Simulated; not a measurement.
# ReCaSr2O6, r2SCAN: a self-consistent calculation at fixed positions

Program: an electronic-structure code (development build), plane waves with its own PAW datasets. The cell is a known structure type with other elements put in, at an estimated volume. It was generated, and needn't be a real material.

## Input

Lengths are in Å, energies in eV and positions fractional. Keys for the starting density, mixing and convergence are left out.

```yaml
crystal:
  lattice:
    - [0.0, 4.084382, 4.084382]
    - [4.084382, 0.0, 4.084382]
    - [4.084382, 4.084382, 0.0]
  atoms:
    - { symbol: Re, position: [0.0, 0.0, 0.0] }
    - { symbol: Ca, position: [0.5, 0.5, 0.5] }
    - { symbol: Sr, position: [0.25, 0.25, 0.25] }
    - { symbol: Sr, position: [0.75, 0.75, 0.75] }
    - { symbol: O, position: [0.75, 0.25, 0.25] }
    - { symbol: O, position: [0.25, 0.75, 0.25] }
    - { symbol: O, position: [0.25, 0.75, 0.75] }
    - { symbol: O, position: [0.75, 0.25, 0.75] }
    - { symbol: O, position: [0.25, 0.25, 0.75] }
    - { symbol: O, position: [0.75, 0.75, 0.25] }
kpoints:
  mp_grid: { grid: [4, 4, 4], shift: [0.0, 0.0, 0.0] }
magnetization:
  spin_polarized: false
scf:
  occupations: { method: fermi_dirac, width: 0.136 }
  lower_state_search: "off"
hamiltonian:
  pseudopotentials: { kind: paw }
  xc: r2scan
basis:
  ecutwfc: 500
```

## Result

- Free energy: -23233.0067 eV per cell, -2323.3007 eV per atom (its zero depends on the PAW datasets)
- Energy extrapolated to zero smearing: -23232.8893 eV per cell
- Valence electrons: 81
- k-points at the start of the run: 8
- Spin: not polarised

Electrons near each atom are the smooth valence density's integral over a sphere (radii in Å: Re 1.40, Ca 1.40, Sr 1.40, O 0.95). The spheres may overlap, only waves up to 11 Å⁻¹ are summed, and the values aren't ionic charges.

| Atom | Electrons |
|---|---|
| Re 1 | 13.75 |
| Ca 2 | 9.69 |
| Sr 3 | 7.95 |
| Sr 4 | 7.95 |
| O 5 | 5.70 |
| O 6 | 5.70 |
| O 7 | 5.70 |
| O 8 | 5.70 |
| O 9 | 5.70 |
| O 10 | 5.70 |

Long-wave Fourier components of the smooth valence density, as its integral over the cell times exp(-iG·r), in electrons:

| h k l | d, Å | Re | Im |
|---|---|---|---|
| 0 0 1 | 4.716 | 3.50 | 0.00 |
| 0 1 0 | 4.716 | 3.50 | 0.00 |
| 1 0 0 | 4.716 | 3.50 | 0.00 |
| 1 1 1 | 4.716 | 3.50 | 0.00 |
| 0 1 1 | 4.084 | 15.5 | 0.00 |
| 1 0 1 | 4.084 | 15.5 | 0.00 |
| 1 1 0 | 4.084 | 15.5 | 0.00 |
| 0 1 -1 | 2.888 | 13.2 | 0.00 |
| 1 0 -1 | 2.888 | 13.2 | 0.00 |
| 1 1 2 | 2.888 | 13.2 | 0.00 |
| 1 2 1 | 2.888 | 13.2 | 0.00 |
| 1 -1 0 | 2.888 | 13.2 | 0.00 |
| 2 1 1 | 2.888 | 13.2 | 0.00 |
| 0 1 2 | 2.463 | 1.55 | 0.00 |

This state isn't known to be the ground state.
